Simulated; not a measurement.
# SH2, r2SCAN50: a self-consistent calculation at fixed positions

Program: an electronic-structure code (development build), plane waves with its own PAW datasets. The system is an isolated atom, molecule or cluster in a periodic box.

## Input

Lengths are in Å, energies in eV and positions fractional. Keys for the starting density, mixing and convergence are left out.

```yaml
crystal:
  lattice:
    - [8.751279, 0.0, 0.0]
    - [0.0, 9.04581, 0.0]
    - [0.0, 0.0, 9.533157]
  atoms:
    - { symbol: S, position: [0.450715309, 0.563959979, 0.513955279] }
    - { symbol: H, position: [0.549284691, 0.532749505, 0.41374912] }
    - { symbol: H, position: [0.464773467, 0.436040021, 0.58625088] }
kpoints:
  mp_grid: { grid: [1, 1, 1], shift: [0, 0, 0] }
magnetization:
  spin_polarized: false
scf:
  occupations: { method: fermi_dirac }
hamiltonian:
  pseudopotentials: { kind: paw }
  xc: r2scan50
basis:
  ecutwfc: 500
```

## Result

- Free energy: -937.6191 eV per cell, -312.5397 eV per atom (its zero depends on the PAW datasets)
- Valence electrons: 8
- k-points at the start of the run: 1
- Spin: not polarised

Electrons near each atom are the smooth valence density's integral over a sphere (radii in Å: S 1.32, H 0.66). The spheres may overlap, only waves up to 11 Å⁻¹ are summed, and the values aren't ionic charges.

| Atom | Electrons |
|---|---|
| S 1 | 5.65 |
| H 2 | 0.78 |
| H 3 | 0.75 |

Long-wave Fourier components of the smooth valence density, as its integral over the cell times exp(-iG·r), in electrons:

| h k l | d, Å | Re | Im |
|---|---|---|---|
| 0 0 1 | 9.533 | -7.16 | 0.50 |
| 0 1 0 | 9.046 | -6.82 | 2.06 |
| 1 0 0 | 8.751 | -6.94 | -1.63 |
| 0 1 1 | 6.562 | 6.11 | -2.27 |
| 0 1 -1 | 6.562 | 6.09 | -1.51 |
| 1 0 1 | 6.447 | 6.47 | 1.04 |
| 1 0 -1 | 6.447 | 5.95 | 1.97 |
| 1 1 0 | 6.290 | 6.38 | -0.39 |
| 1 -1 0 | 6.290 | 5.47 | 3.11 |
| 1 1 1 | 5.250 | -5.97 | 0.72 |
| 1 1 -1 | 5.250 | -5.49 | -0.02 |
| 1 -1 1 | 5.250 | -5.09 | -2.54 |
| 1 -1 -1 | 5.250 | -4.65 | -3.19 |
| 0 0 2 | 4.767 | 5.11 | -0.77 |

This state isn't known to be the ground state.
